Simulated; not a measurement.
# Cl4Au2Rb2Na4, r2SCAN: a self-consistent calculation at fixed positions

Program: an electronic-structure code (development build), plane waves with its own PAW datasets. The cell is a known structure type with other elements put in, at an estimated volume. It was generated, and needn't be a real material.

## Input

Lengths are in Å, energies in eV and positions fractional. Keys for the starting density, mixing and convergence are left out.

```yaml
crystal:
  lattice:
    - [10.866499, 0.0, 0.0]
    - [0.0, 6.119001, 0.0]
    - [0.0, 0.0, 4.47287]
  atoms:
    - { symbol: Cl, position: [0.6563, 0.2745, 0.5] }
    - { symbol: Cl, position: [0.3437, 0.7255, 0.5] }
    - { symbol: Cl, position: [0.1563, 0.2255, 0.0] }
    - { symbol: Cl, position: [0.8437, 0.7745, 0.0] }
    - { symbol: Au, position: [0.5, 0.5, 0.5] }
    - { symbol: Au, position: [0.0, 0.0, 0.0] }
    - { symbol: Rb, position: [0.5, 0.0, 0.0] }
    - { symbol: Rb, position: [0.0, 0.5, 0.5] }
    - { symbol: Na, position: [0.73, 0.4211, 0.0] }
    - { symbol: Na, position: [0.27, 0.5789, 0.0] }
    - { symbol: Na, position: [0.23, 0.0789, 0.5] }
    - { symbol: Na, position: [0.77, 0.9211, 0.5] }
kpoints:
  mp_grid: { grid: [2, 3, 4], shift: [0.5, 0.5, 0.0] }
magnetization:
  spin_polarized: false
scf:
  occupations: { method: methfessel_paxton, width: 0.012 }
  lower_state_search: "off"
hamiltonian:
  pseudopotentials: { kind: paw }
  xc: r2scan
basis:
  ecutwfc: 500
```

## Result

- Free energy: -43177.8459 eV per cell, -3598.1538 eV per atom (its zero depends on the PAW datasets)
- Energy extrapolated to zero smearing: -43177.8459 eV per cell
- Valence electrons: 120
- k-points at the start of the run: 6
- Spin: not polarised

Electrons near each atom are the smooth valence density's integral over a sphere (radii in Å: Cl 1.28, Au 1.40, Rb 1.40, Na 1.40). The spheres may overlap, only waves up to 11 Å⁻¹ are summed, and the values aren't ionic charges.

| Atom | Electrons |
|---|---|
| Cl 1 | 6.48 |
| Cl 2 | 6.48 |
| Cl 3 | 6.48 |
| Cl 4 | 6.48 |
| Au 5 | 18.13 |
| Au 6 | 18.13 |
| Rb 7 | 7.48 |
| Rb 8 | 7.48 |
| Na 9 | 8.42 |
| Na 10 | 8.42 |
| Na 11 | 8.42 |
| Na 12 | 8.42 |

Long-wave Fourier components of the smooth valence density, as its integral over the cell times exp(-iG·r), in electrons:

| h k l | d, Å | Re | Im |
|---|---|---|---|
| 2 0 0 | 5.433 | 6.80 | 0.00 |
| 1 1 0 | 5.332 | 24.6 | 0.00 |
| 1 -1 0 | 5.332 | 24.6 | 0.00 |
| 1 0 1 | 4.136 | 24.6 | 0.00 |
| 1 0 -1 | 4.136 | 24.6 | 0.00 |
| 2 1 0 | 4.063 | -20.6 | 0.00 |
| 2 -1 0 | 4.063 | 20.6 | 0.00 |
| 0 1 1 | 3.611 | 14.5 | 0.00 |
| 0 1 -1 | 3.611 | 14.5 | 0.00 |
| 1 1 1 | 3.427 | -0.51 | 0.00 |
| 1 1 -1 | 3.427 | -0.51 | 0.00 |
| 1 -1 1 | 3.427 | 0.51 | 0.00 |
| 1 -1 -1 | 3.427 | 0.51 | 0.00 |
| 3 1 0 | 3.117 | 4.63 | 0.00 |

This state isn't known to be the ground state.
